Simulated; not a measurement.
# Cu3CoBi4S8, a composed functional: a self-consistent calculation at fixed positions

Program: an electronic-structure code (development build), plane waves with its own PAW datasets. The cell is a crystal's, with a point defect. It was generated, and needn't be a real material.

## Input

Lengths are in Å, energies in eV and positions fractional. Keys for the starting density, mixing and convergence are left out.

```yaml
crystal:
  lattice:
    - [6.240975, -0.201697, 0.018928]
    - [-0.128604, 3.942964, 0.056748]
    - [0.044891, 0.211083, 14.199371]
  atoms:
    - { symbol: Cu, position: [0.754454, 0.761533, 0.165545] }
    - { symbol: Cu, position: [0.753047, 0.190668, 0.667266] }
    - { symbol: Co, position: [0.258443, 0.721732, 0.334509] }
    - { symbol: Cu, position: [0.271549, 0.229246, 0.832309] }
    - { symbol: Bi, position: [0.257712, 0.210152, 0.051984] }
    - { symbol: Bi, position: [0.263898, 0.778966, 0.557643] }
    - { symbol: Bi, position: [0.786863, 0.299444, 0.411697] }
    - { symbol: Bi, position: [0.764382, 0.784678, 0.934275] }
    - { symbol: S, position: [0.649351, 0.273877, 0.090498] }
    - { symbol: S, position: [0.873813, 0.763062, 0.606824] }
    - { symbol: S, position: [0.158402, 0.273588, 0.395815] }
    - { symbol: S, position: [0.362357, 0.749117, 0.912592] }
    - { symbol: S, position: [0.095939, 0.754697, 0.156949] }
    - { symbol: S, position: [0.369758, 0.274701, 0.668327] }
    - { symbol: S, position: [0.612819, 0.805393, 0.328465] }
    - { symbol: S, position: [0.914168, 0.288402, 0.827175] }
kpoints:
  mp_grid: { grid: [3, 5, 2], shift: [0.5, 0.5, 0.0] }
magnetization:
  spin_polarized: false
scf:
  occupations: { method: fermi_dirac }
  lower_state_search: "off"
hamiltonian:
  pseudopotentials: { kind: paw }
  xc: { exchange: { rpw86: 0.52, slater: 0.48 }, correlation: pbe }
total_charge: -1
basis:
  ecutwfc: 420
```

## Result

- Free energy: -80926.7094 eV per cell, -5057.9193 eV per atom (its zero depends on the PAW datasets)
- Energy extrapolated to zero smearing: -80926.6028 eV per cell
- Valence electrons: 183
- k-points at the start of the run: 16
- Spin: not polarised

Electrons near each atom are the smooth valence density's integral over a sphere (radii in Å: Cu 1.40, Co 1.39, Bi 1.40, S 1.32). The spheres may overlap, only waves up to 11 Å⁻¹ are summed, and the values aren't ionic charges.

| Atom | Electrons |
|---|---|
| Cu 1 | 18.79 |
| Cu 2 | 18.69 |
| Co 3 | 16.90 |
| Cu 4 | 18.70 |
| Bi 5 | 12.87 |
| Bi 6 | 12.81 |
| Bi 7 | 12.96 |
| Bi 8 | 12.79 |
| S 9 | 5.41 |
| S 10 | 5.46 |
| S 11 | 5.71 |
| S 12 | 5.44 |
| S 13 | 5.45 |
| S 14 | 5.37 |
| S 15 | 5.48 |
| S 16 | 5.36 |

Long-wave Fourier components of the smooth valence density, as its integral over the cell times exp(-iG·r), in electrons:

| h k l | d, Å | Re | Im |
|---|---|---|---|
| 0 0 1 | 14.195 | 3.06 | 0.84 |
| 0 0 2 | 7.097 | -3.64 | 2.11 |
| 1 0 0 | 6.231 | 1.20 | 0.82 |
| 1 0 1 | 5.721 | 0.19 | -0.77 |
| 1 0 -1 | 5.689 | -8.00 | 2.33 |
| 0 0 3 | 4.731 | 6.40 | -2.28 |
| 1 0 2 | 4.700 | 28.8 | -6.85 |
| 1 0 -2 | 4.665 | -27.6 | -5.47 |
| 0 1 0 | 3.936 | 9.07 | -0.60 |
| 0 1 1 | 3.822 | 45.3 | 8.55 |
| 1 0 3 | 3.782 | -6.18 | 2.08 |
| 0 1 -1 | 3.764 | -36.9 | -8.69 |
| 1 0 -3 | 3.755 | -7.49 | 7.02 |
| 0 0 4 | 3.549 | -49.3 | -0.27 |

This state isn't known to be the ground state.
